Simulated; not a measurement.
# CePb3, r2SCAN: a self-consistent calculation at fixed positions

Program: an electronic-structure code (development build), plane waves with its own PAW datasets. The cell matches entry 1525520 of the Crystallography Open Database, at 1.038 times its volume per atom.

## Input

Lengths are in Å, energies in eV and positions fractional. Keys for the starting density, mixing and convergence are left out.

```yaml
crystal:
  lattice:
    - [4.935744, 0.0, 0.0]
    - [0.0, 4.935744, 0.0]
    - [0.0, 0.0, 4.935744]
  atoms:
    - { symbol: Ce, position: [0.0, 0.0, 0.0] }
    - { symbol: Pb, position: [0.0, 0.5, 0.5] }
    - { symbol: Pb, position: [0.5, 0.0, 0.5] }
    - { symbol: Pb, position: [0.5, 0.5, 0.0] }
kpoints:
  mp_grid: { grid: [4, 4, 4], shift: [0.5, 0.5, 0.5] }
magnetization:
  spin_polarized: false
scf:
  occupations: { method: fermi_dirac, width: 0.0142 }
  lower_state_search: "off"
hamiltonian:
  pseudopotentials: { kind: paw }
  xc: r2scan
basis:
  ecutwfc: 500
```

## Result

- Free energy: -42353.9243 eV per cell, -10588.4811 eV per atom (its zero depends on the PAW datasets)
- Energy extrapolated to zero smearing: -42353.9165 eV per cell
- Valence electrons: 54
- k-points at the start of the run: 4
- Spin: not polarised

Electrons near each atom are the smooth valence density's integral over a sphere (radii in Å: Ce 1.40, Pb 1.40). The spheres may overlap, only waves up to 11 Å⁻¹ are summed, and the values aren't ionic charges.

| Atom | Electrons |
|---|---|
| Ce 1 | 9.26 |
| Pb 2 | 12.05 |
| Pb 3 | 12.05 |
| Pb 4 | 12.05 |

Long-wave Fourier components of the smooth valence density, as its integral over the cell times exp(-iG·r), in electrons:

| h k l | d, Å | Re | Im |
|---|---|---|---|
| 0 0 1 | 4.936 | -2.76 | 0.00 |
| 0 1 0 | 4.936 | -2.76 | 0.00 |
| 1 0 0 | 4.936 | -2.76 | 0.00 |
| 0 1 1 | 3.490 | -3.06 | 0.00 |
| 0 1 -1 | 3.490 | -3.06 | 0.00 |
| 1 0 1 | 3.490 | -3.06 | 0.00 |
| 1 0 -1 | 3.490 | -3.06 | 0.00 |
| 1 1 0 | 3.490 | -3.06 | 0.00 |
| 1 -1 0 | 3.490 | -3.06 | 0.00 |
| 1 1 1 | 2.850 | 25.3 | 0.00 |
| 1 1 -1 | 2.850 | 25.3 | 0.00 |
| 1 -1 1 | 2.850 | 25.3 | 0.00 |
| 1 -1 -1 | 2.850 | 25.3 | 0.00 |
| 0 0 2 | 2.468 | 20.7 | 0.00 |

This state isn't known to be the ground state.
